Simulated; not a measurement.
# La4Al4O12, r2SCAN: a self-consistent calculation at fixed positions

Program: an electronic-structure code (development build), plane waves with its own PAW datasets. The cell is disordered. It was generated, and needn't be a real material.

## Input

Lengths are in Å, energies in eV and positions fractional. Keys for the starting density, mixing and convergence are left out.

```yaml
crystal:
  lattice:
    - [5.589768, 0.172532, -0.586029]
    - [-0.556722, 6.92947, -1.034466]
    - [-1.156374, -0.26395, 6.35573]
  atoms:
    - { symbol: La, position: [0.820581, 0.994196, 0.553377] }
    - { symbol: La, position: [0.669344, 0.656897, 0.100647] }
    - { symbol: La, position: [0.215845, 0.386861, 0.705338] }
    - { symbol: La, position: [0.406838, 0.121725, 0.097583] }
    - { symbol: Al, position: [0.102167, 0.682706, 0.458046] }
    - { symbol: Al, position: [0.91069, 0.968068, 0.99615] }
    - { symbol: Al, position: [0.70821, 0.372421, 0.68928] }
    - { symbol: Al, position: [0.898323, 0.677929, 0.768275] }
    - { symbol: O, position: [0.553404, 0.152388, 0.770232] }
    - { symbol: O, position: [0.409031, 0.834268, 0.325081] }
    - { symbol: O, position: [0.09691, 0.396709, 0.306594] }
    - { symbol: O, position: [0.143904, 0.914283, 0.334837] }
    - { symbol: O, position: [0.565738, 0.919783, 0.793] }
    - { symbol: O, position: [0.958618, 0.40665, 0.977859] }
    - { symbol: O, position: [0.384939, 0.470813, 0.240853] }
    - { symbol: O, position: [0.866753, 0.14423, 0.245813] }
    - { symbol: O, position: [0.132397, 0.579415, 0.165332] }
    - { symbol: O, position: [0.239651, 0.779071, 0.060401] }
    - { symbol: O, position: [0.290415, 0.927358, 0.625753] }
    - { symbol: O, position: [0.214343, 0.828972, 0.812096] }
kpoints:
  mp_grid: { grid: [4, 3, 3], shift: [0.5, 0.5, 0.0] }
magnetization:
  spin_polarized: false
scf:
  occupations: { method: fermi_dirac, width: 0.0158 }
  lower_state_search: "off"
hamiltonian:
  pseudopotentials: { kind: paw }
  xc: r2scan
basis:
  ecutwfc: 500
```

## Result

- Free energy: -34011.1410 eV per cell, -1700.5571 eV per atom (its zero depends on the PAW datasets)
- Energy extrapolated to zero smearing: -34011.1386 eV per cell
- Valence electrons: 128
- k-points at the start of the run: 18
- Spin: not polarised

Electrons near each atom are the smooth valence density's integral over a sphere (radii in Å: La 1.40, Al 1.40, O 0.95). The spheres may overlap, only waves up to 11 Å⁻¹ are summed, and the values aren't ionic charges.

| Atom | Electrons |
|---|---|
| La 1 | 8.54 |
| La 2 | 8.45 |
| La 3 | 8.48 |
| La 4 | 8.29 |
| Al 5 | 3.06 |
| Al 6 | 2.84 |
| Al 7 | 2.84 |
| Al 8 | 2.88 |
| O 9 | 5.73 |
| O 10 | 5.67 |
| O 11 | 5.58 |
| O 12 | 5.67 |
| O 13 | 5.71 |
| O 14 | 5.65 |
| O 15 | 5.60 |
| O 16 | 5.64 |
| O 17 | 5.67 |
| O 18 | 5.72 |
| O 19 | 5.71 |
| O 20 | 5.76 |

Long-wave Fourier components of the smooth valence density, as the integral over the cell of the density times exp(-iG·r), in electrons:

| h k l | d, Å | Re | Im |
|---|---|---|---|
| 0 1 0 | 6.899 | 10.8 | 8.10 |
| 0 0 1 | 6.094 | 9.83 | -7.68 |
| 1 0 0 | 5.376 | 0.69 | -19.4 |
| 0 1 -1 | 5.063 | -14.4 | -8.52 |
| 1 0 -1 | 4.782 | 1.06 | 6.24 |
| 1 -1 0 | 4.429 | -20.4 | 7.85 |
| 0 1 1 | 4.193 | -7.06 | 13.0 |
| 1 1 0 | 4.074 | -2.00 | 1.86 |
| 1 1 -1 | 4.068 | -2.48 | 4.39 |
| 1 -1 -1 | 3.806 | -14.2 | -1.07 |
| 1 0 1 | 3.550 | -8.69 | -6.86 |
| 0 2 0 | 3.450 | 9.20 | 15.0 |
| 1 -1 1 | 3.395 | 0.29 | -10.5 |
| 0 2 -1 | 3.277 | 1.56 | -9.43 |

This state isn't known to be the ground state.
